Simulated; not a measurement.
# Ba2Ti2O6, r2SCAN +U: a self-consistent calculation at fixed positions

Program: an electronic-structure code (development build), plane waves with its own PAW datasets. The cell matches entry 1559963 of the Crystallography Open Database, at 0.988 times its volume per atom.

## Input

Lengths are in Å, energies in eV and positions fractional. Keys for the starting density, mixing and convergence are left out.

```yaml
crystal:
  lattice:
    - [4.01871273, 0.0, 4.01871273]
    - [0.0, 4.01871273, 0.0]
    - [4.01871273, 0.0, -4.01871273]
  atoms:
    - { symbol: Ba, position: [0.0, 0.0, 0.0] }
    - { symbol: Ba, position: [0.5, 0.0, 0.5] }
    - { symbol: Ti, position: [0.0, 0.5, 0.5] }
    - { symbol: Ti, position: [0.5, 0.5, 0.0] }
    - { symbol: O, position: [0.25, 0.5, 0.25] }
    - { symbol: O, position: [0.75, 0.5, 0.75] }
    - { symbol: O, position: [0.25, 0.5, 0.75] }
    - { symbol: O, position: [0.75, 0.5, 0.25] }
    - { symbol: O, position: [0.0, 0.0, 0.5] }
    - { symbol: O, position: [0.5, 0.0, 0.0] }
kpoints:
  mp_grid: { grid: [3, 5, 3], shift: [0.0, 0.5, 0.0] }
magnetization:
  spin_polarized: true
scf:
  occupations: { method: fermi_dirac }
hamiltonian:
  pseudopotentials: { kind: paw }
  xc: r2scan
  hubbard:
    projectors: all-electron-ortho-atomic
    sites: [{ species: Ti, l: d, u_eff: 1.13 }]
basis:
  ecutwfc: 500
```

## Result

- Free energy: -20365.6206 eV per cell, -2036.5621 eV per atom (its zero depends on the PAW datasets)
- Energy extrapolated to zero smearing: -20365.6206 eV per cell
- Valence electrons: 80
- k-points at the start of the run: 9
- Spin: collinear, with every site's spin moment under 0.01 μB

Electrons near each atom are the smooth valence density's integral over a sphere (radii in Å: Ba 1.40, Ti 1.40, O 0.95). The spheres may overlap, only waves up to 11 Å⁻¹ are summed, and the values aren't ionic charges.

| Atom | Electrons |
|---|---|
| Ba 1 | 7.44 |
| Ba 2 | 7.44 |
| Ti 3 | 11.52 |
| Ti 4 | 11.52 |
| O 5 | 5.74 |
| O 6 | 5.74 |
| O 7 | 5.74 |
| O 8 | 5.74 |
| O 9 | 5.74 |
| O 10 | 5.74 |

Long-wave Fourier components of the smooth valence density, as its integral over the cell times exp(-iG·r), in electrons:

| h k l | d, Å | Re | Im |
|---|---|---|---|
| 0 1 0 | 4.019 | -17.0 | 0.00 |
| 1 0 1 | 4.019 | -17.0 | 0.00 |
| 1 0 -1 | 4.019 | -17.0 | 0.00 |
| 0 0 2 | 2.842 | 11.0 | 0.00 |
| 1 1 1 | 2.842 | 11.0 | 0.00 |
| 1 1 -1 | 2.842 | 11.0 | 0.00 |
| 1 -1 1 | 2.842 | 11.0 | 0.00 |
| 1 -1 -1 | 2.842 | 11.0 | 0.00 |
| 2 0 0 | 2.842 | 11.0 | 0.00 |
| 0 1 2 | 2.320 | 14.4 | 0.00 |
| 0 1 -2 | 2.320 | 14.4 | 0.00 |
| 2 1 0 | 2.320 | 14.4 | 0.00 |
| 2 -1 0 | 2.320 | 14.4 | 0.00 |
| 0 2 0 | 2.009 | 29.9 | 0.00 |

This state isn't known to be the ground state.
